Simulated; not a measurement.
# Cu4La4Mg2, a composed functional: a self-consistent calculation at fixed positions

Program: an electronic-structure code (development build), plane waves with its own PAW datasets. The cell is strained, with displaced atoms. It was generated, and needn't be a real material.

## Input

Lengths are in Å, energies in eV and positions fractional. Keys for the starting density, mixing and convergence are left out.

```yaml
crystal:
  lattice:
    - [8.116177, -0.049842, -0.124761]
    - [-0.049842, 8.085971, -0.041993]
    - [-0.062422, -0.02101, 3.987485]
  atoms:
    - { symbol: Cu, position: [0.381306, 0.883594, 0.979049] }
    - { symbol: Cu, position: [0.129822, 0.372173, 0.960913] }
    - { symbol: Cu, position: [0.61295, 0.123969, 0.009086] }
    - { symbol: Cu, position: [0.876624, 0.598154, 0.03584] }
    - { symbol: La, position: [0.173758, 0.680199, 0.502133] }
    - { symbol: La, position: [0.313356, 0.169755, 0.477521] }
    - { symbol: La, position: [0.821561, 0.305329, 0.469402] }
    - { symbol: La, position: [0.662345, 0.825125, 0.405746] }
    - { symbol: Mg, position: [0.018972, 0.988579, 0.973386] }
    - { symbol: Mg, position: [0.492849, 0.509069, 0.983175] }
kpoints:
  mp_grid: { grid: [3, 3, 5], shift: [0.0, 0.5, 0.5] }
magnetization:
  spin_polarized: false
scf:
  occupations: { method: fermi_dirac }
  lower_state_search: "off"
hamiltonian:
  pseudopotentials: { kind: paw }
  xc: { exchange: r2scan, correlation: pbesol }
basis:
  ecutwfc: 500
```

## Result

- Free energy: -55500.5001 eV per cell, -5550.0500 eV per atom (its zero depends on the PAW datasets)
- Energy extrapolated to zero smearing: -55500.3556 eV per cell
- Valence electrons: 140
- k-points at the start of the run: 23
- Spin: not polarised

Electrons near each atom are the smooth valence density's integral over a sphere (radii in Å: Cu 1.40, La 1.40, Mg 1.40). The spheres may overlap, only waves up to 11 Å⁻¹ are summed, and the values aren't ionic charges.

| Atom | Electrons |
|---|---|
| Cu 1 | 18.51 |
| Cu 2 | 18.41 |
| Cu 3 | 18.48 |
| Cu 4 | 18.38 |
| La 5 | 8.19 |
| La 6 | 8.20 |
| La 7 | 8.18 |
| La 8 | 8.16 |
| Mg 9 | 8.83 |
| Mg 10 | 8.81 |

Long-wave Fourier components of the smooth valence density, as its integral over the cell times exp(-iG·r), in electrons:

| h k l | d, Å | Re | Im |
|---|---|---|---|
| 1 0 0 | 8.113 | -1.91 | -3.09 |
| 0 1 0 | 8.085 | 0.62 | -2.18 |
| 1 -1 0 | 5.763 | -26.7 | -0.95 |
| 1 1 0 | 5.691 | -25.7 | -3.93 |
| 2 0 0 | 4.056 | 4.84 | -2.29 |
| 0 2 0 | 4.043 | 7.65 | 0.05 |
| 0 0 1 | 3.986 | 57.4 | -1.53 |
| 2 -1 0 | 3.644 | 29.1 | -6.22 |
| 1 -2 0 | 3.636 | -27.4 | -0.56 |
| 1 0 -1 | 3.622 | -12.7 | -2.03 |
| 2 1 0 | 3.608 | -24.3 | -1.26 |
| 1 2 0 | 3.600 | 29.9 | 2.81 |
| 0 1 -1 | 3.590 | -4.50 | -1.21 |
| 0 1 1 | 3.560 | 2.68 | -0.79 |

This state isn't known to be the ground state.
